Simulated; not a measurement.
# MnV, HSE06: a self-consistent calculation at fixed positions

Program: an electronic-structure code (development build), plane waves with its own PAW datasets. The cell matches entry 1522977 of the Crystallography Open Database, at 1.025 times its volume per atom.

## Input

Lengths are in Å, energies in eV and positions fractional. Keys for the starting density, mixing and convergence are left out.

```yaml
crystal:
  lattice:
    - [2.923899, 0.0, 0.0]
    - [0.0, 2.923899, 0.0]
    - [0.0, 0.0, 2.923899]
  atoms:
    - { symbol: Mn, position: [0.0, 0.0, 0.0], spin: 4.5 }
    - { symbol: V, position: [0.5, 0.5, 0.5], spin: -2.0 }
kpoints:
  mp_grid: { grid: [6, 6, 6], shift: [0, 0, 0] }
magnetization:
  spin_polarized: true
scf:
  occupations: { method: fermi_dirac }
hamiltonian:
  pseudopotentials: { kind: paw }
  xc: hse06
basis:
  ecutwfc: 420
```

## Result

- Free energy: -6809.1316 eV per cell, -3404.5658 eV per atom (its zero depends on the PAW datasets)
- Energy extrapolated to zero smearing: -6809.1098 eV per cell
- Valence electrons: 28
- k-points at the start of the run: 20
- Spin: collinear
- Total spin moment of the cell: about -0.2 μB

Electrons near each atom are the smooth valence density's integral over a sphere (radii in Å: Mn 1.40, V 1.40). The spheres may overlap, only waves up to 11 Å⁻¹ are summed, and the values aren't ionic charges. The spin moments are the program's own, from other spheres that don't overlap.

| Atom | Electrons | Spin moment, μB |
|---|---|---|
| Mn 1 | 14.89 | -3.15 |
| V 2 | 12.62 | 2.36 |

Long-wave Fourier components of the smooth valence density, as its integral over the cell times exp(-iG·r), in electrons:

| h k l | d, Å | Re | Im |
|---|---|---|---|
| 0 0 1 | 2.924 | 2.03 | 0.00 |
| 0 1 0 | 2.924 | 2.03 | 0.00 |
| 1 0 0 | 2.924 | 2.03 | 0.00 |
| 0 1 1 | 2.067 | 13.6 | 0.00 |
| 0 1 -1 | 2.067 | 13.6 | 0.00 |
| 1 0 1 | 2.067 | 13.6 | 0.00 |
| 1 0 -1 | 2.067 | 13.6 | 0.00 |
| 1 1 0 | 2.067 | 13.6 | 0.00 |
| 1 -1 0 | 2.067 | 13.6 | 0.00 |
| 1 1 1 | 1.688 | 1.57 | 0.00 |
| 1 1 -1 | 1.688 | 1.57 | 0.00 |
| 1 -1 1 | 1.688 | 1.57 | 0.00 |
| 1 -1 -1 | 1.688 | 1.57 | 0.00 |
| 0 0 2 | 1.462 | 8.51 | 0.00 |

This state isn't known to be the ground state.
